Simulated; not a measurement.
# Rb2F6V, PBE: a self-consistent calculation at fixed positions

Program: an electronic-structure code (development build), plane waves with its own PAW datasets. The cell is a crystal's, with a point defect. It was generated, and needn't be a real material.

## Input

Lengths are in Å, energies in eV and positions fractional. Keys for the starting density, mixing and convergence are left out.

```yaml
crystal:
  lattice:
    - [-0.008089, 4.395403, 4.48879]
    - [4.559689, -0.016188, 4.496889]
    - [4.520723, 4.364536, 0.022778]
  atoms:
    - { symbol: Rb, position: [0.248663, 0.27414, 0.224251] }
    - { symbol: Rb, position: [0.750534, 0.782827, 0.712208] }
    - { symbol: F, position: [0.753036, 0.259601, 0.222334] }
    - { symbol: F, position: [0.233539, 0.764711, 0.253083] }
    - { symbol: F, position: [0.214561, 0.72289, 0.779027] }
    - { symbol: F, position: [0.777609, 0.25442, 0.789457] }
    - { symbol: F, position: [0.174808, 0.231889, 0.798881] }
    - { symbol: F, position: [0.798412, 0.774433, 0.26535] }
    - { symbol: V, position: [0.004983, 0.990798, 0.001464] }
kpoints:
  mp_grid: { grid: [4, 4, 4], shift: [0.0, 0.0, 0.5] }
magnetization:
  spin_polarized: true
scf:
  occupations: { method: fermi_dirac }
hamiltonian:
  pseudopotentials: { kind: paw }
  xc: pbe
basis:
  ecutwfc: 420
```

## Result

- Free energy: -14304.9600 eV per cell, -1589.4400 eV per atom (its zero depends on the PAW datasets)
- Energy extrapolated to zero smearing: -14304.9179 eV per cell
- Valence electrons: 73
- k-points at the start of the run: 32
- Spin: collinear
- Total spin moment of the cell: about 1.0 μB

Electrons near each atom are the smooth valence density's integral over a sphere (radii in Å: Rb 1.40, F 0.96, V 1.40). The spheres may overlap, only waves up to 11 Å⁻¹ are summed, and the values aren't ionic charges. The spin moments are the program's own, from other spheres that don't overlap.

| Atom | Electrons | Spin moment, μB |
|---|---|---|
| Rb 1 | 7.44 | 0.00 |
| Rb 2 | 7.45 | 0.00 |
| F 3 | 6.61 | -0.01 |
| F 4 | 6.62 | 0.00 |
| F 5 | 6.60 | -0.01 |
| F 6 | 6.64 | 0.00 |
| F 7 | 6.66 | -0.02 |
| F 8 | 6.65 | -0.02 |
| V 9 | 12.36 | 0.81 |

Long-wave Fourier components of the smooth valence density, as its integral over the cell times exp(-iG·r), in electrons:

| h k l | d, Å | Re | Im |
|---|---|---|---|
| 0 1 0 | 5.185 | 11.4 | 0.43 |
| 1 0 0 | 5.174 | 18.8 | 0.20 |
| 1 1 1 | 5.160 | 17.8 | -1.37 |
| 0 0 1 | 5.126 | 15.1 | -0.77 |
| 0 1 1 | 4.544 | 9.86 | -5.69 |
| 1 1 0 | 4.481 | 12.1 | 2.43 |
| 1 0 1 | 4.388 | 10.8 | -0.93 |
| 1 2 1 | 3.202 | 7.55 | -4.78 |
| 1 0 -1 | 3.180 | 8.17 | -4.77 |
| 1 -1 0 | 3.173 | 5.52 | 1.20 |
| 2 1 1 | 3.140 | 10.0 | 6.08 |
| 1 1 2 | 3.140 | 6.01 | 0.55 |
| 0 1 -1 | 3.130 | 5.49 | -4.83 |
| 0 2 1 | 2.740 | 9.07 | 0.58 |

This state isn't known to be the ground state.
